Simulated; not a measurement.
# Si4Pd4Ir4, PBE: a self-consistent calculation at fixed positions

Program: an electronic-structure code (development build), plane waves with its own PAW datasets. The cell is disordered. It was generated, and needn't be a real material.

## Input

Lengths are in Å, energies in eV and positions fractional. Keys for the starting density, mixing and convergence are left out.

```yaml
crystal:
  lattice:
    - [5.966288, -2.149531, 0.707995]
    - [-0.400259, 5.113927, 0.367655]
    - [-0.274008, -0.593846, 6.826138]
  atoms:
    - { symbol: Si, position: [0.416416, 0.858775, 0.605113] }
    - { symbol: Si, position: [0.546345, 0.303703, 0.449675] }
    - { symbol: Si, position: [0.909743, 0.677659, 0.047121] }
    - { symbol: Si, position: [0.193367, 0.559044, 0.862185] }
    - { symbol: Pd, position: [0.00068, 0.7183, 0.617064] }
    - { symbol: Pd, position: [0.502492, 0.644764, 0.081051] }
    - { symbol: Pd, position: [0.199062, 0.410283, 0.402375] }
    - { symbol: Pd, position: [0.912795, 0.195912, 0.097671] }
    - { symbol: Ir, position: [0.740179, 0.832387, 0.392453] }
    - { symbol: Ir, position: [0.234258, 0.930466, 0.258567] }
    - { symbol: Ir, position: [0.699206, 0.234987, 0.790868] }
    - { symbol: Ir, position: [0.243775, 0.093468, 0.874077] }
kpoints:
  mp_grid: { grid: [3, 4, 3], shift: [0.5, 0.0, 0.0] }
magnetization:
  spin_polarized: false
scf:
  occupations: { method: fermi_dirac }
  lower_state_search: "off"
hamiltonian:
  pseudopotentials: { kind: paw }
  xc: pbe
basis:
  ecutwfc: 420
```

## Result

- Free energy: -78173.7399 eV per cell, -6514.4783 eV per atom (its zero depends on the PAW datasets)
- Energy extrapolated to zero smearing: -78173.5542 eV per cell
- Valence electrons: 156
- k-points at the start of the run: 19
- Spin: not polarised

Electrons near each atom are the smooth valence density's integral over a sphere (radii in Å: Si 1.40, Pd 1.40, Ir 1.40). The spheres may overlap, only waves up to 11 Å⁻¹ are summed, and the values aren't ionic charges.

| Atom | Electrons |
|---|---|
| Si 1 | 3.89 |
| Si 2 | 3.32 |
| Si 3 | 3.56 |
| Si 4 | 3.74 |
| Pd 5 | 17.47 |
| Pd 6 | 17.26 |
| Pd 7 | 17.27 |
| Pd 8 | 17.45 |
| Ir 9 | 15.91 |
| Ir 10 | 15.83 |
| Ir 11 | 15.77 |
| Ir 12 | 15.98 |

Long-wave Fourier components of the smooth valence density, as its integral over the cell times exp(-iG·r), in electrons:

| h k l | d, Å | Re | Im |
|---|---|---|---|
| 0 0 1 | 6.818 | 3.60 | -12.7 |
| 1 0 0 | 5.816 | 13.2 | -9.04 |
| 0 1 0 | 4.711 | 9.18 | 3.47 |
| 1 -1 0 | 4.695 | 5.08 | 4.75 |
| 1 0 1 | 4.677 | -19.9 | 4.41 |
| 1 0 -1 | 4.209 | -3.31 | 0.08 |
| 1 -1 1 | 3.969 | 29.1 | -9.80 |
| 0 1 1 | 3.935 | 19.4 | -19.4 |
| 0 1 -1 | 3.820 | -3.56 | -18.6 |
| 1 -1 -1 | 3.773 | -29.6 | 24.1 |
| 0 0 2 | 3.409 | 0.51 | 5.14 |
| 1 1 0 | 3.103 | 4.47 | -5.25 |
| 2 -1 0 | 3.089 | -22.5 | -14.3 |
| 1 0 2 | 3.088 | 14.7 | -6.10 |

This state isn't known to be the ground state.
